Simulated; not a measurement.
# PbRb2Al6, a composed functional: a self-consistent calculation at fixed positions

Program: an electronic-structure code (development build), plane waves with its own PAW datasets. The cell is a known structure type with other elements put in, then strained and with its atoms displaced. It was generated, and needn't be a real material.

## Input

Lengths are in Å, energies in eV and positions fractional. Keys for the starting density, mixing and convergence are left out.

```yaml
crystal:
  lattice:
    - [-0.091128, 4.746181, 4.7147]
    - [4.559848, 0.100253, 4.523318]
    - [4.735318, 4.730269, -0.075217]
  atoms:
    - { symbol: Pb, position: [0.004674, 0.995302, 0.001665] }
    - { symbol: Rb, position: [0.24856, 0.249929, 0.243836] }
    - { symbol: Rb, position: [0.755449, 0.744975, 0.750206] }
    - { symbol: Al, position: [0.753169, 0.247638, 0.236705] }
    - { symbol: Al, position: [0.235354, 0.751959, 0.252979] }
    - { symbol: Al, position: [0.236617, 0.763168, 0.761706] }
    - { symbol: Al, position: [0.749765, 0.247677, 0.764164] }
    - { symbol: Al, position: [0.240575, 0.231976, 0.768028] }
    - { symbol: Al, position: [0.749065, 0.757665, 0.249518] }
kpoints:
  mp_grid: { grid: [3, 4, 4], shift: [0.5, 0.5, 0.5] }
magnetization:
  spin_polarized: false
scf:
  occupations: { method: methfessel_paxton, width: 0.1515 }
  lower_state_search: "off"
hamiltonian:
  pseudopotentials: { kind: paw }
  xc: { exchange: r2scan, correlation: pbe }
basis:
  ecutwfc: 500
```

## Result

- Free energy: -21700.6591 eV per cell, -2411.1843 eV per atom (its zero depends on the PAW datasets)
- Energy extrapolated to zero smearing: -21700.6596 eV per cell
- Valence electrons: 50
- k-points at the start of the run: 24
- Spin: not polarised

Electrons near each atom are the smooth valence density's integral over a sphere (radii in Å: Pb 1.40, Rb 1.40, Al 1.40). The spheres may overlap, only waves up to 11 Å⁻¹ are summed, and the values aren't ionic charges.

| Atom | Electrons |
|---|---|
| Pb 1 | 13.26 |
| Rb 2 | 7.63 |
| Rb 3 | 7.63 |
| Al 4 | 2.12 |
| Al 5 | 2.14 |
| Al 6 | 2.21 |
| Al 7 | 2.09 |
| Al 8 | 2.23 |
| Al 9 | 2.09 |

Long-wave Fourier components of the smooth valence density, as its integral over the cell times exp(-iG·r), in electrons:

| h k l | d, Å | Re | Im |
|---|---|---|---|
| 1 0 0 | 5.517 | 11.9 | -0.32 |
| 0 0 1 | 5.491 | 12.1 | -0.13 |
| 1 1 1 | 5.374 | 11.4 | -0.12 |
| 0 1 0 | 5.223 | 11.3 | 0.32 |
| 0 1 1 | 4.687 | 0.93 | -0.39 |
| 1 0 1 | 4.686 | 0.93 | -0.42 |
| 1 1 0 | 4.650 | 0.89 | -0.09 |
| 1 0 -1 | 3.400 | 16.5 | -0.46 |
| 1 1 2 | 3.346 | 16.3 | 0.20 |
| 2 1 1 | 3.344 | 16.3 | -0.31 |
| 1 -1 0 | 3.283 | 16.1 | -0.92 |
| 0 1 -1 | 3.259 | 16.1 | 0.03 |
| 1 2 1 | 3.210 | 15.9 | 0.47 |
| 0 1 2 | 2.878 | 6.91 | 0.03 |

This state isn't known to be the ground state.
